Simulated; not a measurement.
# Tm2O8Si2, PBE: a self-consistent calculation at fixed positions

Program: an electronic-structure code (development build), plane waves with its own PAW datasets. The cell is a known structure type with other elements put in, then strained and with its atoms displaced. It was generated, and needn't be a real material.

## Input

Lengths are in Å, energies in eV and positions fractional. Keys for the starting density, mixing and convergence are left out.

```yaml
crystal:
  lattice:
    - [-3.364631, 3.374986, 3.039967]
    - [3.368489, -3.370281, 3.039029]
    - [3.360606, 3.366255, -3.034756]
  atoms:
    - { symbol: Tm, position: [0.969903, 0.977554, 0.994322] }
    - { symbol: Tm, position: [0.722681, 0.257968, 0.457642] }
    - { symbol: O, position: [0.534326, 0.350789, 0.188632] }
    - { symbol: O, position: [0.063422, 0.394147, 0.323613] }
    - { symbol: O, position: [0.16781, 0.285693, 0.784766] }
    - { symbol: O, position: [0.089318, 0.78204, 0.672535] }
    - { symbol: O, position: [0.219544, 0.871648, 0.297001] }
    - { symbol: O, position: [0.657192, 0.514677, 0.840359] }
    - { symbol: O, position: [0.605908, 0.940871, 0.690597] }
    - { symbol: O, position: [0.656379, 0.802288, 0.168395] }
    - { symbol: Si, position: [0.480917, 0.465742, 0.983918] }
    - { symbol: Si, position: [0.257689, 0.794714, 0.521744] }
kpoints:
  mp_grid: { grid: [4, 4, 4], shift: [0.0, 0.5, 0.5] }
magnetization:
  spin_polarized: false
scf:
  occupations: { method: fermi_dirac }
  lower_state_search: "off"
hamiltonian:
  pseudopotentials: { kind: paw }
  xc: pbe
basis:
  ecutwfc: 420
```

## Result

- Free energy: -31638.7525 eV per cell, -2636.5627 eV per atom (its zero depends on the PAW datasets)
- Energy extrapolated to zero smearing: -31638.2841 eV per cell
- Valence electrons: 102
- k-points at the start of the run: 32
- Spin: not polarised

Electrons near each atom are the smooth valence density's integral over a sphere (radii in Å: Tm 1.40, O 0.95, Si 1.40). The spheres may overlap, only waves up to 11 Å⁻¹ are summed, and the values aren't ionic charges.

| Atom | Electrons |
|---|---|
| Tm 1 | 21.01 |
| Tm 2 | 21.09 |
| O 3 | 6.00 |
| O 4 | 5.68 |
| O 5 | 5.90 |
| O 6 | 5.97 |
| O 7 | 5.96 |
| O 8 | 5.97 |
| O 9 | 5.83 |
| O 10 | 5.83 |
| Si 11 | 10.40 |
| Si 12 | 8.80 |

Long-wave Fourier components of the smooth valence density, as its integral over the cell times exp(-iG·r), in electrons:

| h k l | d, Å | Re | Im |
|---|---|---|---|
| 1 -1 0 | 4.765 | 2.98 | -5.32 |
| 0 0 1 | 4.760 | 0.94 | -3.86 |
| 1 0 0 | 4.518 | 10.9 | 18.2 |
| 0 1 0 | 4.514 | 13.8 | -10.7 |
| 0 1 -1 | 4.511 | 17.7 | 13.1 |
| 1 0 -1 | 4.508 | 8.67 | -9.44 |
| 1 -1 1 | 3.371 | 41.2 | 10.8 |
| 1 -1 -1 | 3.365 | 44.5 | -4.18 |
| 1 1 -1 | 3.039 | 0.94 | 7.44 |
| 2 -1 0 | 2.702 | 11.0 | -3.18 |
| 1 0 1 | 2.701 | 12.7 | -2.53 |
| 1 -2 1 | 2.700 | -0.59 | 3.31 |
| 1 -2 0 | 2.699 | 7.38 | -6.79 |
| 0 1 1 | 2.699 | 5.80 | 14.9 |

This state isn't known to be the ground state.
